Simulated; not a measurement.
# In4As4Sr2, a composed functional: a self-consistent calculation at fixed positions

Program: an electronic-structure code (development build), plane waves with its own PAW datasets. The cell is a known structure type with other elements put in, at an estimated volume. It was generated, and needn't be a real material.

## Input

Lengths are in Å, energies in eV and positions fractional. Keys for the starting density, mixing and convergence are left out.

```yaml
crystal:
  lattice:
    - [4.163893, 0.0, 0.0]
    - [-2.081947, 3.606041, 0.0]
    - [0.0, 0.0, 17.79306]
  atoms:
    - { symbol: In, position: [0.33333, 0.66667, 0.17198] }
    - { symbol: In, position: [0.66667, 0.33333, 0.67198] }
    - { symbol: In, position: [0.33333, 0.66667, 0.32802] }
    - { symbol: In, position: [0.66667, 0.33333, 0.82802] }
    - { symbol: As, position: [0.33333, 0.66667, 0.60362] }
    - { symbol: As, position: [0.66667, 0.33333, 0.10362] }
    - { symbol: As, position: [0.33333, 0.66667, 0.89638] }
    - { symbol: As, position: [0.66667, 0.33333, 0.39638] }
    - { symbol: Sr, position: [0.0, 0.0, 0.0] }
    - { symbol: Sr, position: [0.0, 0.0, 0.5] }
kpoints:
  mp_grid: { grid: [3, 3, 1], shift: [0, 0, 0] }
magnetization:
  spin_polarized: false
scf:
  occupations: { method: cold, width: 0.0118 }
hamiltonian:
  pseudopotentials: { kind: paw }
  xc: { preset: r2scan0, exx: 0.121 }
basis:
  ecutwfc: 500
```

## Result

The hybrid ran on the mesh above. Its free energy and density were then corrected to a 5×5×1 mesh, by adding the change that an r2SCAN run showed between the two meshes.

- Free energy: -49021.4916 eV per cell, -4902.1492 eV per atom (its zero depends on the PAW datasets)
- Valence electrons: 132
- k-points at the start of the run: 3
- Spin: not polarised

Electrons near each atom are the smooth valence density's integral over a sphere (radii in Å: In 1.40, As 1.40, Sr 1.40). The spheres may overlap, only waves up to 11 Å⁻¹ are summed, and the values aren't ionic charges.

| Atom | Electrons |
|---|---|
| In 1 | 11.48 |
| In 2 | 11.48 |
| In 3 | 11.48 |
| In 4 | 11.48 |
| As 5 | 14.25 |
| As 6 | 14.25 |
| As 7 | 14.25 |
| As 8 | 14.25 |
| Sr 9 | 8.09 |
| Sr 10 | 8.09 |

Long-wave Fourier components of the smooth valence density, as its integral over the cell times exp(-iG·r), in electrons:

| h k l | d, Å | Re | Im |
|---|---|---|---|
| 0 0 2 | 8.896 | 6.11 | 0.00 |
| 0 0 4 | 4.448 | -44.0 | 0.00 |
| 0 1 0 | 3.606 | -29.0 | 0.00 |
| 1 0 0 | 3.606 | -29.0 | 0.00 |
| 1 -1 0 | 3.606 | -29.0 | 0.00 |
| 0 1 1 | 3.534 | 2.75 | 0.00 |
| 0 1 -1 | 3.534 | -2.75 | 0.00 |
| 1 0 1 | 3.534 | -2.75 | 0.00 |
| 1 0 -1 | 3.534 | 2.75 | 0.00 |
| 1 -1 1 | 3.534 | 2.75 | 0.00 |
| 1 -1 -1 | 3.534 | -2.75 | 0.00 |
| 0 1 2 | 3.342 | 13.9 | 0.00 |
| 0 1 -2 | 3.342 | 13.9 | 0.00 |
| 1 0 2 | 3.342 | 13.9 | 0.00 |

This state isn't known to be the ground state.
